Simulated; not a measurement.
# Er3Ge2NiAl3, PBE: a self-consistent calculation at fixed positions

Program: an electronic-structure code (development build), plane waves with its own PAW datasets. The cell is strained, with displaced atoms. It was generated, and needn't be a real material.

## Input

Lengths are in Å, energies in eV and positions fractional. Keys for the starting density, mixing and convergence are left out.

```yaml
crystal:
  lattice:
    - [6.622182, -0.013517, 0.101575]
    - [-3.322796, 5.698015, -0.028863]
    - [0.061634, 0.015362, 4.039286]
  atoms:
    - { symbol: Er, position: [0.001987, 0.415546, 0.488409] }
    - { symbol: Er, position: [0.397112, 0.993952, 0.495248] }
    - { symbol: Er, position: [0.593151, 0.594971, 0.502045] }
    - { symbol: Ge, position: [0.651737, 0.33113, 0.008116] }
    - { symbol: Ge, position: [0.338928, 0.677415, 0.989261] }
    - { symbol: Ni, position: [0.997096, 0.002978, 0.496996] }
    - { symbol: Al, position: [0.762802, 0.005082, 0.991394] }
    - { symbol: Al, position: [0.233504, 0.247247, 0.99991] }
    - { symbol: Al, position: [0.013923, 0.771248, 0.019356] }
kpoints:
  mp_grid: { grid: [3, 3, 5], shift: [0.0, 0.0, 0.0] }
magnetization:
  spin_polarized: false
scf:
  occupations: { method: fermi_dirac, width: 0.0243 }
  lower_state_search: "off"
hamiltonian:
  pseudopotentials: { kind: paw }
  xc: pbe
basis:
  ecutwfc: 420
```

## Result

- Free energy: -52304.4798 eV per cell, -5811.6089 eV per atom (its zero depends on the PAW datasets)
- Energy extrapolated to zero smearing: -52304.3873 eV per cell
- Valence electrons: 121
- k-points at the start of the run: 23
- Spin: not polarised

Electrons near each atom are the smooth valence density's integral over a sphere (radii in Å: Er 1.40, Ge 1.40, Ni 1.38, Al 1.40). The spheres may overlap, only waves up to 11 Å⁻¹ are summed, and the values aren't ionic charges.

| Atom | Electrons |
|---|---|
| Er 1 | 20.20 |
| Er 2 | 20.25 |
| Er 3 | 20.23 |
| Ge 4 | 13.34 |
| Ge 5 | 13.43 |
| Ni 6 | 17.95 |
| Al 7 | 2.36 |
| Al 8 | 2.40 |
| Al 9 | 2.38 |

Long-wave Fourier components of the smooth valence density, as its integral over the cell times exp(-iG·r), in electrons:

| h k l | d, Å | Re | Im |
|---|---|---|---|
| 1 -1 0 | 5.733 | -6.24 | -0.73 |
| 1 0 0 | 5.712 | -7.08 | -1.48 |
| 0 1 0 | 5.691 | -6.00 | 1.72 |
| 0 0 1 | 4.038 | -40.6 | -1.74 |
| 1 0 1 | 3.345 | -14.4 | -1.06 |
| 1 -1 1 | 3.337 | -13.7 | 0.82 |
| 2 -1 0 | 3.310 | 12.7 | 32.4 |
| 0 1 1 | 3.305 | -13.9 | -0.94 |
| 1 -2 0 | 3.298 | 15.6 | -26.8 |
| 1 1 0 | 3.286 | 14.7 | -30.2 |
| 0 1 -1 | 3.281 | -10.6 | -1.05 |
| 1 -1 -1 | 3.267 | -11.9 | -1.46 |
| 1 0 -1 | 3.251 | -15.4 | 1.64 |
| 2 -2 0 | 2.866 | 28.2 | 0.98 |

This state isn't known to be the ground state.
